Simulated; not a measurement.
# TeLi2, PBE: a self-consistent calculation at fixed positions

Program: an electronic-structure code (development build), plane waves with its own PAW datasets. The cell is a known structure type with other elements put in, then strained and with its atoms displaced. It was generated, and needn't be a real material.

## Input

Lengths are in Å, energies in eV and positions fractional. Keys for the starting density, mixing and convergence are left out.

```yaml
crystal:
  lattice:
    - [0.031075, 3.076557, 3.023329]
    - [3.074645, -0.003723, 3.058127]
    - [3.052877, 3.089588, 0.018044]
  atoms:
    - { symbol: Te, position: [0.99912, 0.003307, 0.997789] }
    - { symbol: Li, position: [0.235998, 0.257536, 0.254105] }
    - { symbol: Li, position: [0.742531, 0.750246, 0.742634] }
kpoints:
  mp_grid: { grid: [5, 5, 5], shift: [0.0, 0.0, 0.0] }
magnetization:
  spin_polarized: false
scf:
  occupations: { method: fermi_dirac }
  lower_state_search: "off"
hamiltonian:
  pseudopotentials: { kind: paw }
  xc: pbe
basis:
  ecutwfc: 420
```

## Result

- Free energy: -7392.2186 eV per cell, -2464.0729 eV per atom (its zero depends on the PAW datasets)
- Energy extrapolated to zero smearing: -7392.2186 eV per cell
- Valence electrons: 22
- k-points at the start of the run: 63
- Spin: not polarised

Electrons near each atom are the smooth valence density's integral over a sphere (radii in Å: Te 1.40, Li 1.40). The spheres may overlap, only waves up to 11 Å⁻¹ are summed, and the values aren't ionic charges.

| Atom | Electrons |
|---|---|
| Te 1 | 14.36 |
| Li 2 | 2.91 |
| Li 3 | 2.92 |

Long-wave Fourier components of the smooth valence density, as the integral over the cell of the density times exp(-iG·r), in electrons:

| h k l | d, Å | Re | Im |
|---|---|---|---|
| 0 1 0 | 3.551 | 10.7 | -0.22 |
| 1 1 1 | 3.545 | 11.0 | -0.01 |
| 0 0 1 | 3.517 | 10.6 | 0.15 |
| 1 0 0 | 3.497 | 10.8 | 0.06 |
| 1 0 1 | 3.085 | 5.93 | -0.11 |
| 0 1 1 | 3.048 | 5.84 | -0.01 |
| 1 1 0 | 3.031 | 5.80 | -0.31 |
| 1 1 2 | 2.171 | 9.71 | 0.28 |
| 1 2 1 | 2.168 | 9.71 | -0.06 |
| 0 1 -1 | 2.168 | 9.69 | -0.34 |
| 1 -1 0 | 2.165 | 9.67 | 0.46 |
| 2 1 1 | 2.156 | 9.64 | 0.40 |
| 1 0 -1 | 2.131 | 9.51 | 0.12 |
| 1 -1 1 | 1.859 | 5.34 | 0.21 |

This state isn't known to be the ground state.
